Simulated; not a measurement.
# Pr2Eu2Se6, PBE: a self-consistent calculation at fixed positions

Program: an electronic-structure code (development build), plane waves with its own PAW datasets. The cell is a known structure type with other elements put in, then strained and with its atoms displaced. It was generated, and needn't be a real material.

## Input

Lengths are in Å, energies in eV and positions fractional. Keys for the starting density, mixing and convergence are left out.

```yaml
crystal:
  lattice:
    - [4.196008, -0.009372, -0.121857]
    - [2.113256, -6.887808, -0.093272]
    - [0.300732, -0.049048, -10.26297]
  atoms:
    - { symbol: Pr, position: [0.769784, 0.47955, 0.736852] }
    - { symbol: Pr, position: [0.275275, 0.485201, 0.258775] }
    - { symbol: Eu, position: [0.012307, 0.979972, 0.016274] }
    - { symbol: Eu, position: [0.985336, 0.018795, 0.501559] }
    - { symbol: Se, position: [0.334654, 0.299147, 0.932706] }
    - { symbol: Se, position: [0.665777, 0.722018, 0.430287] }
    - { symbol: Se, position: [0.613127, 0.746104, 0.066132] }
    - { symbol: Se, position: [0.354817, 0.287279, 0.568348] }
    - { symbol: Se, position: [0.103556, 0.805745, 0.768819] }
    - { symbol: Se, position: [0.860599, 0.198251, 0.251316] }
kpoints:
  mp_grid: { grid: [5, 3, 2], shift: [0.0, 0.5, 0.5] }
magnetization:
  spin_polarized: false
scf:
  occupations: { method: fermi_dirac }
  lower_state_search: "off"
hamiltonian:
  pseudopotentials: { kind: paw }
  xc: pbe
basis:
  ecutwfc: 420
```

## Result

- Free energy: -64219.2489 eV per cell, -6421.9249 eV per atom (its zero depends on the PAW datasets)
- Energy extrapolated to zero smearing: -64217.9026 eV per cell
- Valence electrons: 156
- k-points at the start of the run: 15
- Spin: not polarised

Electrons near each atom are the smooth valence density's integral over a sphere (radii in Å: Pr 1.40, Eu 1.40, Se 1.40). The spheres may overlap, only waves up to 11 Å⁻¹ are summed, and the values aren't ionic charges.

| Atom | Electrons |
|---|---|
| Pr 1 | 10.29 |
| Pr 2 | 10.32 |
| Eu 3 | 14.79 |
| Eu 4 | 14.71 |
| Se 5 | 14.94 |
| Se 6 | 14.99 |
| Se 7 | 15.10 |
| Se 8 | 15.09 |
| Se 9 | 15.03 |
| Se 10 | 15.17 |

Long-wave Fourier components of the smooth valence density, as its integral over the cell times exp(-iG·r), in electrons:

| h k l | d, Å | Re | Im |
|---|---|---|---|
| 0 0 1 | 10.250 | 0.21 | -1.58 |
| 0 1 0 | 6.883 | 7.13 | -1.44 |
| 0 1 1 | 5.739 | -0.45 | 2.90 |
| 0 1 -1 | 5.690 | 6.07 | 8.63 |
| 0 0 2 | 5.125 | 17.4 | 0.34 |
| 0 1 2 | 4.129 | 21.6 | -0.59 |
| 0 1 -2 | 4.092 | 27.3 | 6.01 |
| 1 1 0 | 4.013 | 12.4 | 3.85 |
| 1 0 0 | 4.005 | 11.1 | 0.53 |
| 1 1 1 | 3.814 | -9.83 | -2.20 |
| 1 0 1 | 3.799 | 18.3 | -2.68 |
| 1 1 -1 | 3.665 | 13.8 | 2.14 |
| 1 0 -1 | 3.665 | -19.7 | -9.69 |
| 0 2 0 | 3.441 | -28.0 | 11.2 |

This state isn't known to be the ground state.
